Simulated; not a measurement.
# Tl2O6B2, revPBE: a self-consistent calculation at fixed positions

Program: an electronic-structure code (development build), plane waves with its own PAW datasets. The cell is a known structure type with other elements put in, then strained and with its atoms displaced. It was generated, and needn't be a real material.

## Input

Lengths are in Å, energies in eV and positions fractional. Keys for the starting density, mixing and convergence are left out.

```yaml
crystal:
  lattice:
    - [2.371582, 4.397057, -0.053246]
    - [-2.417661, 4.42366, -0.103177]
    - [-2.349011, 1.387032, 5.331353]
  atoms:
    - { symbol: Tl, position: [0.995093, 0.007964, 0.992285] }
    - { symbol: Tl, position: [0.507951, 0.009172, 0.505331] }
    - { symbol: O, position: [0.969276, 0.807238, 0.753438] }
    - { symbol: O, position: [0.2466, 0.211744, 0.74573] }
    - { symbol: O, position: [0.528904, 0.507395, 0.751303] }
    - { symbol: O, position: [0.033991, 0.217181, 0.24521] }
    - { symbol: O, position: [0.755593, 0.78592, 0.261646] }
    - { symbol: O, position: [0.4728, 0.492197, 0.246753] }
    - { symbol: B, position: [0.239152, 0.50068, 0.748961] }
    - { symbol: B, position: [0.742781, 0.482952, 0.250819] }
kpoints:
  mp_grid: { grid: [5, 5, 4], shift: [0.5, 0.0, 0.5] }
magnetization:
  spin_polarized: false
scf:
  occupations: { method: fermi_dirac }
  lower_state_search: "off"
hamiltonian:
  pseudopotentials: { kind: paw }
  xc: revpbe
basis:
  ecutwfc: 420
```

## Result

- Free energy: -26634.1467 eV per cell, -2663.4147 eV per atom (its zero depends on the PAW datasets)
- Energy extrapolated to zero smearing: -26634.1466 eV per cell
- Valence electrons: 68
- k-points at the start of the run: 50
- Spin: not polarised

Electrons near each atom are the smooth valence density's integral over a sphere (radii in Å: Tl 1.40, O 0.95, B 1.15). The spheres may overlap, only waves up to 11 Å⁻¹ are summed, and the values aren't ionic charges.

| Atom | Electrons |
|---|---|
| Tl 1 | 11.37 |
| Tl 2 | 11.35 |
| O 3 | 5.88 |
| O 4 | 5.82 |
| O 5 | 5.78 |
| O 6 | 5.88 |
| O 7 | 5.70 |
| O 8 | 5.91 |
| B 9 | 4.60 |
| B 10 | 5.01 |

Long-wave Fourier components of the smooth valence density, as its integral over the cell times exp(-iG·r), in electrons:

| h k l | d, Å | Re | Im |
|---|---|---|---|
| 0 0 1 | 5.379 | -0.14 | 0.79 |
| 1 1 0 | 4.291 | 1.17 | 0.68 |
| 1 0 0 | 4.056 | 0.24 | 0.70 |
| 0 1 1 | 4.054 | -0.67 | 1.31 |
| 1 1 1 | 3.812 | 9.09 | -0.48 |
| 0 1 0 | 3.798 | 8.68 | -1.28 |
| 1 0 -1 | 3.717 | 7.36 | -0.64 |
| 1 1 -1 | 3.030 | 21.4 | -1.56 |
| 1 0 1 | 2.907 | 21.0 | -0.17 |
| 0 1 2 | 2.869 | 18.2 | 0.03 |
| 0 0 2 | 2.689 | -14.8 | 0.38 |
| 0 1 -1 | 2.609 | 0.28 | -1.35 |
| 1 1 2 | 2.561 | -1.36 | 1.13 |
| 1 0 -2 | 2.556 | 0.70 | -0.44 |

This state isn't known to be the ground state.
